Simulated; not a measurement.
# Ba2CuBrO2, PBE +U with spin-orbit coupling: a self-consistent calculation at fixed positions

Program: an electronic-structure code (development build), plane waves with its own PAW datasets. The cell is strained, with displaced atoms. It was generated, and needn't be a real material.

## Input

Lengths are in Å, energies in eV and positions fractional. Keys for the starting density, mixing and convergence are left out.

```yaml
crystal:
  lattice:
    - [4.287665, 0.042942, -0.062269]
    - [-2.274065, 1.209183, 10.228767]
    - [2.106644, -3.735899, -0.022891]
  atoms:
    - { symbol: Ba, position: [0.735913, 0.246049, 0.751763] }
    - { symbol: Ba, position: [0.246985, 0.757699, 0.25174] }
    - { symbol: Cu, position: [0.499713, 0.497252, 0.498645], spin: 1, spin_axis: [0.49118, -0.87104, -0.00534] }
    - { symbol: Br, position: [0.005238, 0.000996, 0.998412] }
    - { symbol: O, position: [0.438678, 0.320524, 0.444702] }
    - { symbol: O, position: [0.559756, 0.68349, 0.565608] }
kpoints:
  mp_grid: { grid: [5, 2, 5], shift: [0.0, 0.0, 0.5] }
magnetization:
  noncollinear: true
  spin_orbit: true
scf:
  occupations: { method: fermi_dirac, width: 0.0362 }
hamiltonian:
  pseudopotentials: { kind: paw_fr }
  xc: pbe
  hubbard:
    sites: [{ species: Cu, l: d, u_eff: 3.68 }]
    projectors: all-electron-ortho-atomic
basis:
  ecutwfc: 420
```

## Result

- Free energy: -22459.4573 eV per cell, -3743.2429 eV per atom (its zero depends on the PAW datasets)
- Energy extrapolated to zero smearing: -22459.4573 eV per cell
- Valence electrons: 58
- k-points at the start of the run: 50
- Spin: spinor wavefunctions, with every site's spin moment under 0.01 μB

Electrons near each atom are the smooth valence density's integral over a sphere (radii in Å: Ba 1.40, Cu 1.40, Br 1.40, O 0.95). The spheres may overlap, only waves up to 11 Å⁻¹ are summed, and the values aren't ionic charges.

| Atom | Electrons |
|---|---|
| Ba 1 | 7.39 |
| Ba 2 | 7.40 |
| Cu 3 | 18.98 |
| Br 4 | 6.10 |
| O 5 | 5.65 |
| O 6 | 5.61 |

Eigenvalues of the Hubbard occupation matrices (spin and orbital together):

- Cu 3 3d: 0.87 0.87 0.99 1.00 1.00 1.00 1.00 1.00 1.00 1.00

Long-wave Fourier components of the smooth valence density, as its integral over the cell times exp(-iG·r), in electrons:

| h k l | d, Å | Re | Im |
|---|---|---|---|
| 0 1 0 | 10.197 | -16.3 | -0.29 |
| 0 2 0 | 5.099 | 1.99 | 1.01 |
| 0 0 1 | 3.731 | -21.4 | 0.22 |
| 1 0 0 | 3.715 | -21.7 | -0.23 |
| 1 -1 1 | 3.675 | -21.3 | 0.18 |
| 1 -1 0 | 3.670 | 17.7 | -0.83 |
| 0 1 -1 | 3.645 | 17.6 | 0.22 |
| 1 0 1 | 3.570 | 17.6 | -0.51 |
| 0 3 0 | 3.399 | -3.20 | -1.19 |
| 0 1 1 | 3.377 | 27.7 | 0.19 |
| 1 -2 1 | 3.354 | 27.5 | 0.14 |
| 1 1 0 | 3.335 | 27.4 | 0.48 |
| 1 -2 0 | 3.239 | -8.87 | 0.49 |
| 0 2 -1 | 3.196 | -9.16 | -0.43 |

This state isn't known to be the ground state.
